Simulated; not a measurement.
# CoMg2, PBE0: a self-consistent calculation at fixed positions

Program: an electronic-structure code (development build), plane waves with its own PAW datasets. The cell is a known structure type with other elements put in, at an estimated volume. It was generated, and needn't be a real material.

## Input

Lengths are in Å, energies in eV and positions fractional. Keys for the starting density, mixing and convergence are left out.

```yaml
crystal:
  lattice:
    - [0.0, 3.091163, 3.091163]
    - [3.091163, 0.0, 3.091163]
    - [3.091163, 3.091163, 0.0]
  atoms:
    - { symbol: Co, position: [0.0, 0.0, 0.0], spin: 3.0 }
    - { symbol: Mg, position: [0.25, 0.25, 0.25] }
    - { symbol: Mg, position: [0.75, 0.75, 0.75] }
kpoints:
  mp_grid: { grid: [5, 5, 5], shift: [0, 0, 0] }
magnetization:
  spin_polarized: true
scf:
  occupations: { method: fermi_dirac }
hamiltonian:
  pseudopotentials: { kind: paw }
  xc: pbe0
basis:
  ecutwfc: 420
```

## Result

- Free energy: -8971.9199 eV per cell, -2990.6400 eV per atom (its zero depends on the PAW datasets)
- Energy extrapolated to zero smearing: -8971.9094 eV per cell
- Valence electrons: 37
- k-points at the start of the run: 10
- Spin: collinear
- Total spin moment of the cell: about 1.9 μB

Electrons near each atom are the smooth valence density's integral over a sphere (radii in Å: Co 1.39, Mg 1.40). The spheres may overlap, only waves up to 11 Å⁻¹ are summed, and the values aren't ionic charges. The spin moments are the program's own, from other spheres that don't overlap.

| Atom | Electrons | Spin moment, μB |
|---|---|---|
| Co 1 | 16.39 | 1.95 |
| Mg 2 | 9.01 | -0.02 |
| Mg 3 | 9.01 | -0.02 |

Long-wave Fourier components of the smooth valence density, as its integral over the cell times exp(-iG·r), in electrons:

| h k l | d, Å | Re | Im |
|---|---|---|---|
| 0 0 1 | 3.569 | 13.6 | 0.00 |
| 0 1 0 | 3.569 | 13.6 | 0.00 |
| 1 0 0 | 3.569 | 13.6 | 0.00 |
| 1 1 1 | 3.569 | 13.6 | 0.00 |
| 0 1 1 | 3.091 | -1.56 | 0.00 |
| 1 0 1 | 3.091 | -1.56 | 0.00 |
| 1 1 0 | 3.091 | -1.56 | 0.00 |
| 0 1 -1 | 2.186 | 22.4 | 0.00 |
| 1 0 -1 | 2.186 | 22.4 | 0.00 |
| 1 1 2 | 2.186 | 22.4 | 0.00 |
| 1 2 1 | 2.186 | 22.4 | 0.00 |
| 1 -1 0 | 2.186 | 22.4 | 0.00 |
| 2 1 1 | 2.186 | 22.4 | 0.00 |
| 0 1 2 | 1.864 | 8.97 | 0.00 |

This state isn't known to be the ground state.
